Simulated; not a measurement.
# Cs3GaF6, a composed functional: a self-consistent calculation at fixed positions

Program: an electronic-structure code (development build), plane waves with its own PAW datasets. The cell is strained, with displaced atoms. It was generated, and needn't be a real material.

## Input

Lengths are in Å, energies in eV and positions fractional. Keys for the starting density, mixing and convergence are left out.

```yaml
crystal:
  lattice:
    - [0.042983, 4.659337, 4.78022]
    - [4.705276, 0.043405, 4.779798]
    - [4.755236, 4.708875, -0.006554]
  atoms:
    - { symbol: Cs, position: [0.742933, 0.745175, 0.765274] }
    - { symbol: Cs, position: [0.216207, 0.261103, 0.261201] }
    - { symbol: Cs, position: [0.011335, 0.98098, 0.002865] }
    - { symbol: Ga, position: [0.495548, 0.507615, 0.504983] }
    - { symbol: F, position: [0.290719, 0.698368, 0.698673] }
    - { symbol: F, position: [0.714682, 0.323144, 0.659732] }
    - { symbol: F, position: [0.72383, 0.278631, 0.294982] }
    - { symbol: F, position: [0.299514, 0.688769, 0.30424] }
    - { symbol: F, position: [0.703595, 0.694759, 0.295012] }
    - { symbol: F, position: [0.285076, 0.274939, 0.722634] }
kpoints:
  mp_grid: { grid: [2, 2, 2], shift: [0, 0, 0] }
magnetization:
  spin_polarized: false
scf:
  occupations: { method: fermi_dirac }
hamiltonian:
  pseudopotentials: { kind: paw }
  xc: { preset: r2scan0, exx: 0.065 }
basis:
  ecutwfc: 500
```

## Result

The hybrid ran on the mesh above. Its free energy and density were then corrected to a 4×4×4 mesh, by adding the change that an r2SCAN run showed between the two meshes.

- Free energy: -25718.2379 eV per cell, -2571.8238 eV per atom (its zero depends on the PAW datasets)
- Valence electrons: 82
- k-points at the start of the run: 8
- Spin: not polarised

Electrons near each atom are the smooth valence density's integral over a sphere (radii in Å: Cs 1.40, Ga 1.40, F 0.96). The spheres may overlap, only waves up to 11 Å⁻¹ are summed, and the values aren't ionic charges.

| Atom | Electrons |
|---|---|
| Cs 1 | 6.66 |
| Cs 2 | 6.68 |
| Cs 3 | 6.74 |
| Ga 4 | 13.45 |
| F 5 | 6.78 |
| F 6 | 6.81 |
| F 7 | 6.73 |
| F 8 | 6.76 |
| F 9 | 6.76 |
| F 10 | 6.72 |

Long-wave Fourier components of the smooth valence density, as its integral over the cell times exp(-iG·r), in electrons:

| h k l | d, Å | Re | Im |
|---|---|---|---|
| 0 0 1 | 5.489 | -17.5 | -0.40 |
| 1 1 1 | 5.479 | -17.5 | 0.06 |
| 1 0 0 | 5.411 | -13.5 | -0.43 |
| 0 1 0 | 5.410 | -17.6 | 0.85 |
| 1 1 0 | 4.783 | 19.8 | -3.34 |
| 0 1 1 | 4.708 | 20.1 | 1.36 |
| 1 0 1 | 4.662 | 21.5 | -2.27 |
| 1 0 -1 | 3.358 | 11.0 | -0.21 |
| 1 2 1 | 3.353 | 12.3 | -3.26 |
| 1 1 2 | 3.346 | 14.2 | -2.75 |
| 0 1 -1 | 3.341 | 14.2 | 0.99 |
| 2 1 1 | 3.336 | 11.8 | -0.24 |
| 1 -1 0 | 3.280 | 12.0 | 1.65 |
| 1 1 -1 | 2.881 | -7.60 | 2.65 |

This state isn't known to be the ground state.
